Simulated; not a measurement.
# O6Ge2Cu2, r2SCAN: a self-consistent calculation at fixed positions

Program: an electronic-structure code (development build), plane waves with its own PAW datasets. The cell is strained, with displaced atoms. It was generated, and needn't be a real material.

## Input

Lengths are in Å, energies in eV and positions fractional. Keys for the starting density, mixing and convergence are left out.

```yaml
crystal:
  lattice:
    - [4.78099, 0.161662, 0.028794]
    - [0.284673, 8.374525, 0.130544]
    - [0.017606, 0.045328, 2.850737]
  atoms:
    - { symbol: O, position: [0.8923, 0.234894, 0.978356], spin: 0.0 }
    - { symbol: O, position: [0.128578, 0.770577, 0.942113], spin: 0.0 }
    - { symbol: O, position: [0.265683, 0.08443, 0.509271], spin: 0.0 }
    - { symbol: O, position: [0.719267, 0.910484, 0.587804], spin: 0.0 }
    - { symbol: O, position: [0.303136, 0.404105, 0.531897], spin: 0.0 }
    - { symbol: O, position: [0.737387, 0.562163, 0.487415], spin: 0.0 }
    - { symbol: Ge, position: [0.088968, 0.243292, 0.496946], spin: 0.0 }
    - { symbol: Ge, position: [0.872053, 0.727561, 0.500621], spin: 0.0 }
    - { symbol: Cu, position: [0.489948, 0.006724, 0.922822], spin: 1.0 }
    - { symbol: Cu, position: [0.459479, 0.514514, 0.008297], spin: 1.0 }
kpoints:
  mp_grid: { grid: [4, 2, 6], shift: [0.5, 0.0, 0.5] }
magnetization:
  spin_polarized: true
scf:
  occupations: { method: fermi_dirac }
hamiltonian:
  pseudopotentials: { kind: paw }
  xc: r2scan
basis:
  ecutwfc: 500
```

## Result

- Free energy: -25272.8324 eV per cell, -2527.2832 eV per atom (its zero depends on the PAW datasets)
- Energy extrapolated to zero smearing: -25272.8299 eV per cell
- Valence electrons: 102
- k-points at the start of the run: 24
- Spin: collinear
- Total spin moment of the cell: about 2.0 μB

Electrons near each atom are the smooth valence density's integral over a sphere (radii in Å: O 0.95, Ge 1.40, Cu 1.40). The spheres may overlap, only waves up to 11 Å⁻¹ are summed, and the values aren't ionic charges. The spin moments are the program's own, from other spheres that don't overlap.

| Atom | Electrons | Spin moment, μB |
|---|---|---|
| O 1 | 5.94 | 0.02 |
| O 2 | 5.67 | 0.04 |
| O 3 | 6.15 | 0.11 |
| O 4 | 5.99 | 0.12 |
| O 5 | 5.85 | 0.15 |
| O 6 | 5.95 | 0.09 |
| Ge 7 | 16.26 | 0.00 |
| Ge 8 | 15.34 | 0.00 |
| Cu 9 | 20.05 | 0.64 |
| Cu 10 | 19.02 | 0.69 |

Long-wave Fourier components of the smooth valence density, as the integral over the cell of the density times exp(-iG·r), in electrons:

| h k l | d, Å | Re | Im |
|---|---|---|---|
| 0 1 0 | 8.357 | -0.09 | -0.17 |
| 1 0 0 | 4.772 | -10.8 | -3.44 |
| 1 1 0 | 4.270 | -16.4 | -1.79 |
| 0 2 0 | 4.178 | 10.8 | -6.50 |
| 1 -1 0 | 4.029 | 16.4 | 2.96 |
| 1 2 0 | 3.255 | -50.7 | -4.62 |
| 1 -2 0 | 3.044 | -51.7 | -4.12 |
| 0 0 1 | 2.850 | -0.20 | 11.0 |
| 0 3 0 | 2.786 | -1.05 | 2.67 |
| 0 1 1 | 2.723 | -0.42 | 10.6 |
| 0 1 -1 | 2.672 | 2.00 | -7.55 |
| 1 3 0 | 2.480 | -10.2 | 4.12 |
| 1 0 1 | 2.458 | -29.1 | -10.2 |
| 1 0 -1 | 2.435 | -29.0 | -0.57 |

This state isn't known to be the ground state.
